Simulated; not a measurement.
# Sn2Lu2Pd4, PBE: a self-consistent calculation at fixed positions

Program: an electronic-structure code (development build), plane waves with its own PAW datasets. The cell is disordered. It was generated, and needn't be a real material.

## Input

Lengths are in Å, energies in eV and positions fractional. Keys for the starting density, mixing and convergence are left out.

```yaml
crystal:
  lattice:
    - [5.469738, -0.003433, -0.530808]
    - [0.515834, 4.919511, 0.314086]
    - [0.308324, 0.685844, 5.648739]
  atoms:
    - { symbol: Sn, position: [0.89533, 0.597668, 0.629852] }
    - { symbol: Sn, position: [0.585481, 0.96077, 0.815843] }
    - { symbol: Lu, position: [0.864557, 0.02888, 0.2228] }
    - { symbol: Lu, position: [0.533417, 0.568239, 0.219217] }
    - { symbol: Pd, position: [0.258885, 0.23802, 0.989045] }
    - { symbol: Pd, position: [0.993258, 0.075363, 0.69236] }
    - { symbol: Pd, position: [0.356902, 0.605598, 0.662376] }
    - { symbol: Pd, position: [0.341066, 0.086709, 0.425138] }
kpoints:
  mp_grid: { grid: [4, 4, 3], shift: [0.5, 0.0, 0.0] }
magnetization:
  spin_polarized: false
scf:
  occupations: { method: fermi_dirac }
  lower_state_search: "off"
hamiltonian:
  pseudopotentials: { kind: paw }
  xc: pbe
basis:
  ecutwfc: 420
```

## Result

- Free energy: -69404.3697 eV per cell, -8675.5462 eV per atom (its zero depends on the PAW datasets)
- Energy extrapolated to zero smearing: -69404.3071 eV per cell
- Valence electrons: 150
- k-points at the start of the run: 24
- Spin: not polarised

Electrons near each atom are the smooth valence density's integral over a sphere (radii in Å: Sn 1.40, Lu 1.40, Pd 1.40). The spheres may overlap, only waves up to 11 Å⁻¹ are summed, and the values aren't ionic charges.

| Atom | Electrons |
|---|---|
| Sn 1 | 12.59 |
| Sn 2 | 12.85 |
| Lu 3 | 23.07 |
| Lu 4 | 23.06 |
| Pd 5 | 17.69 |
| Pd 6 | 17.78 |
| Pd 7 | 17.65 |
| Pd 8 | 17.70 |

Long-wave Fourier components of the smooth valence density, as its integral over the cell times exp(-iG·r), in electrons:

| h k l | d, Å | Re | Im |
|---|---|---|---|
| 0 0 1 | 5.587 | -7.53 | -1.89 |
| 1 0 0 | 5.459 | -11.2 | -6.43 |
| 0 1 0 | 4.840 | 18.9 | -6.42 |
| 0 1 1 | 4.067 | -4.48 | -13.5 |
| 1 0 -1 | 4.030 | -18.8 | -9.86 |
| 1 1 0 | 3.830 | 11.3 | -5.89 |
| 1 0 1 | 3.790 | 8.92 | 15.9 |
| 1 -1 0 | 3.444 | 42.1 | 22.4 |
| 0 1 -1 | 3.352 | 5.82 | -8.91 |
| 1 1 1 | 3.334 | -6.77 | -10.9 |
| 1 -1 -1 | 3.194 | 15.0 | 34.7 |
| 1 1 -1 | 3.009 | -3.20 | 21.8 |
| 0 0 2 | 2.793 | -32.0 | -20.3 |
| 2 0 0 | 2.730 | 11.4 | 32.5 |

This state isn't known to be the ground state.
